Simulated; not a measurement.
# F6KAgCs2, r2SCAN with spin-orbit coupling: a self-consistent calculation at fixed positions

Program: an electronic-structure code (development build), plane waves with its own PAW datasets. The cell is strained, with displaced atoms. It was generated, and needn't be a real material.

## Input

Lengths are in Å, energies in eV and positions fractional. Keys for the starting density, mixing and convergence are left out.

```yaml
crystal:
  lattice:
    - [0.076244, 4.865064, 4.416849]
    - [4.438756, 0.17657, 4.316523]
    - [4.511414, 4.837395, 0.103913]
  atoms:
    - { symbol: F, position: [0.77803, 0.216534, 0.249749] }
    - { symbol: F, position: [0.222523, 0.774084, 0.244341] }
    - { symbol: F, position: [0.206111, 0.739896, 0.781867] }
    - { symbol: F, position: [0.768021, 0.25838, 0.765111] }
    - { symbol: F, position: [0.251874, 0.238103, 0.751077] }
    - { symbol: F, position: [0.773709, 0.776733, 0.239765] }
    - { symbol: K, position: [0.506671, 0.521817, 0.493051] }
    - { symbol: Ag, position: [0.979031, 0.984034, 0.026105] }
    - { symbol: Cs, position: [0.24826, 0.256219, 0.263334] }
    - { symbol: Cs, position: [0.770259, 0.739516, 0.733431] }
kpoints:
  mp_grid: { grid: [4, 4, 4], shift: [0.5, 0.0, 0.0] }
magnetization:
  noncollinear: true
  spin_orbit: true
scf:
  occupations: { method: fermi_dirac }
hamiltonian:
  pseudopotentials: { kind: paw_fr }
  xc: r2scan
basis:
  ecutwfc: 500
```

## Result

- Free energy: -25347.2548 eV per cell, -2534.7255 eV per atom (its zero depends on the PAW datasets)
- Energy extrapolated to zero smearing: -25347.1689 eV per cell
- Valence electrons: 88
- k-points at the start of the run: 32
- Spin: spinor wavefunctions, with every site's spin moment under 0.01 μB

Electrons near each atom are the smooth valence density's integral over a sphere (radii in Å: F 0.96, K 1.40, Ag 1.40, Cs 1.40). The spheres may overlap, only waves up to 11 Å⁻¹ are summed, and the values aren't ionic charges.

| Atom | Electrons |
|---|---|
| F 1 | 6.69 |
| F 2 | 6.69 |
| F 3 | 6.68 |
| F 4 | 6.69 |
| F 5 | 6.65 |
| F 6 | 6.80 |
| K 7 | 8.03 |
| Ag 8 | 18.35 |
| Cs 9 | 6.69 |
| Cs 10 | 6.70 |

Long-wave Fourier components of the smooth valence density, as the integral over the cell of the density times exp(-iG·r), in electrons:

| h k l | d, Å | Re | Im |
|---|---|---|---|
| 1 1 1 | 5.319 | 13.3 | 1.47 |
| 1 0 0 | 5.208 | 15.3 | 2.38 |
| 0 0 1 | 5.162 | 10.2 | -2.95 |
| 0 1 0 | 5.059 | 11.4 | 2.46 |
| 1 0 1 | 4.757 | 24.2 | -1.25 |
| 0 1 1 | 4.435 | 24.2 | -4.20 |
| 1 1 0 | 4.311 | 23.6 | 5.72 |
| 1 1 2 | 3.298 | 14.2 | -1.09 |
| 2 1 1 | 3.269 | 14.2 | 5.30 |
| 1 -1 0 | 3.193 | 14.2 | -0.48 |
| 0 1 -1 | 3.125 | 12.6 | 6.69 |
| 1 0 -1 | 3.092 | 13.3 | 3.12 |
| 1 2 1 | 3.091 | 13.3 | -2.63 |
| 2 1 2 | 2.887 | 2.83 | 1.16 |

A later search on this cell and these settings reached a state 16 meV per atom lower, so the state above isn't the ground state.
